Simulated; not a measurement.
# ReCa3C, a composed functional: a self-consistent calculation at fixed positions

Program: an electronic-structure code (development build), plane waves with its own PAW datasets. The cell is a known structure type with other elements put in, then strained and with its atoms displaced. It was generated, and needn't be a real material.

## Input

Lengths are in Å, energies in eV and positions fractional. Keys for the starting density, mixing and convergence are left out.

```yaml
crystal:
  lattice:
    - [4.4134, -0.116277, 0.047887]
    - [-0.116277, 4.647573, -0.061917]
    - [0.047887, -0.061917, 4.542012]
  atoms:
    - { symbol: Re, position: [0.511792, 0.498472, 0.493295] }
    - { symbol: Ca, position: [0.507613, 0.006405, 0.997887] }
    - { symbol: Ca, position: [0.001774, 0.491723, 0.997055] }
    - { symbol: Ca, position: [0.995989, 0.995927, 0.502863] }
    - { symbol: C, position: [0.981086, 0.985171, 0.996198] }
kpoints:
  mp_grid: { grid: [4, 4, 4], shift: [0.5, 0.5, 0.5] }
magnetization:
  spin_polarized: false
scf:
  occupations: { method: methfessel_paxton, width: 0.0118 }
  lower_state_search: "off"
hamiltonian:
  pseudopotentials: { kind: paw }
  xc: { exchange: r2scan, correlation: pbe }
basis:
  ecutwfc: 500
```

## Result

- Free energy: -16588.2962 eV per cell, -3317.6592 eV per atom (its zero depends on the PAW datasets)
- Energy extrapolated to zero smearing: -16588.2963 eV per cell
- Valence electrons: 49
- k-points at the start of the run: 32
- Spin: not polarised

Electrons near each atom are the smooth valence density's integral over a sphere (radii in Å: Re 1.40, Ca 1.40, C 1.06). The spheres may overlap, only waves up to 11 Å⁻¹ are summed, and the values aren't ionic charges.

| Atom | Electrons |
|---|---|
| Re 1 | 13.45 |
| Ca 2 | 8.93 |
| Ca 3 | 8.81 |
| Ca 4 | 8.85 |
| C 5 | 3.83 |

Long-wave Fourier components of the smooth valence density, as its integral over the cell times exp(-iG·r), in electrons:

| h k l | d, Å | Re | Im |
|---|---|---|---|
| 0 1 0 | 4.642 | -0.63 | -0.30 |
| 0 0 1 | 4.540 | -0.57 | -0.03 |
| 1 0 0 | 4.408 | -0.51 | 1.71 |
| 0 1 -1 | 3.289 | 5.77 | -0.89 |
| 1 -1 0 | 3.281 | 5.75 | -0.27 |
| 0 1 1 | 3.204 | 5.55 | 0.16 |
| 1 0 1 | 3.195 | 5.57 | 0.32 |
| 1 0 -1 | 3.131 | 5.36 | -0.80 |
| 1 1 0 | 3.118 | 5.33 | 0.59 |
| 1 -1 1 | 2.703 | -20.6 | 0.71 |
| 1 -1 -1 | 2.618 | -19.8 | 1.31 |
| 1 1 -1 | 2.574 | -19.5 | 1.17 |
| 1 1 1 | 2.567 | -19.5 | 0.54 |
| 0 2 0 | 2.321 | 20.7 | 0.77 |

This state isn't known to be the ground state.
